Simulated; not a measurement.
# Yb2B2O6, a composed functional: a self-consistent calculation at fixed positions

Program: an electronic-structure code (development build), plane waves with its own PAW datasets. The cell is a slab in vacuum. It was generated, and needn't be a real material.

## Input

Lengths are in Å, energies in eV and positions fractional. Keys for the starting density, mixing and convergence are left out.

```yaml
crystal:
  lattice:
    - [4.925176, 0.0, 0.0]
    - [2.481873, 4.078239, 0.0]
    - [0.0, 0.0, 21.05637196]
  atoms:
    - { symbol: Yb, position: [0.876523, 0.851132, 0.46769002], spin: 1.0 }
    - { symbol: Yb, position: [0.179015, 0.163571, 0.59632172], spin: 1.0 }
    - { symbol: B, position: [0.209099, 0.190014, 0.40472897] }
    - { symbol: B, position: [0.514975, 0.511074, 0.53052274] }
    - { symbol: O, position: [0.485768, 0.213072, 0.4056139] }
    - { symbol: O, position: [0.915824, 0.487993, 0.40367828] }
    - { symbol: O, position: [0.203798, 0.914697, 0.40473565] }
    - { symbol: O, position: [0.245505, 0.50062, 0.53230062] }
    - { symbol: O, position: [0.80346, 0.223232, 0.53160083] }
    - { symbol: O, position: [0.516813, 0.798927, 0.53122387] }
kpoints:
  mp_grid: { grid: [4, 5, 1], shift: [0.0, 0.0, 0.0] }
magnetization:
  spin_polarized: true
scf:
  occupations: { method: fermi_dirac, width: 0.0497 }
hamiltonian:
  pseudopotentials: { kind: paw }
  xc: { exchange: { pbe: 0.21, slater: 0.79 }, correlation: pbesol }
efield:
  axis: 3
  dipole_correction: true
basis:
  ecutwfc: 420
```

## Result

- Free energy: -30738.5830 eV per cell, -3073.8583 eV per atom (its zero depends on the PAW datasets)
- Energy extrapolated to zero smearing: -30738.5274 eV per cell
- Valence electrons: 90
- k-points at the start of the run: 11
- Spin: collinear
- Total spin moment of the cell: about 2.2 μB

Electrons near each atom are the smooth valence density's integral over a sphere (radii in Å: Yb 1.40, B 1.15, O 0.95). The spheres may overlap, only waves up to 11 Å⁻¹ are summed, and the values aren't ionic charges. The spin moments are the program's own, from other spheres that don't overlap.

| Atom | Electrons | Spin moment, μB |
|---|---|---|
| Yb 1 | 22.32 | 0.82 |
| Yb 2 | 22.19 | 0.20 |
| B 3 | 5.24 | -0.01 |
| B 4 | 5.46 | 0.00 |
| O 5 | 5.64 | 0.28 |
| O 6 | 5.68 | 0.30 |
| O 7 | 5.74 | 0.23 |
| O 8 | 5.87 | 0.01 |
| O 9 | 5.89 | 0.02 |
| O 10 | 5.84 | 0.01 |

Long-wave Fourier components of the smooth valence density, as the integral over the cell of the density times exp(-iG·r), in electrons:

| h k l | d, Å | Re | Im |
|---|---|---|---|
| 0 0 1 | 21.056 | -80.4 | 0.92 |
| 0 0 2 | 10.528 | 55.5 | -1.17 |
| 0 0 3 | 7.019 | -24.6 | 0.65 |
| 0 0 4 | 5.264 | -1.81 | 0.40 |
| 1 1 0 | 4.225 | -12.0 | -0.38 |
| 0 0 5 | 4.211 | 16.7 | -1.71 |
| 1 0 0 | 4.207 | 18.1 | -7.97 |
| 1 1 1 | 4.142 | 21.0 | -5.12 |
| 1 1 -1 | 4.142 | -1.93 | 0.07 |
| 1 0 1 | 4.126 | -6.19 | 4.65 |
| 1 0 -1 | 4.126 | -26.0 | 4.15 |
| 0 1 0 | 4.078 | 17.7 | -5.37 |
| 0 1 1 | 4.004 | -5.71 | 3.91 |
| 0 1 -1 | 4.004 | -25.4 | 0.22 |

This state isn't known to be the ground state.
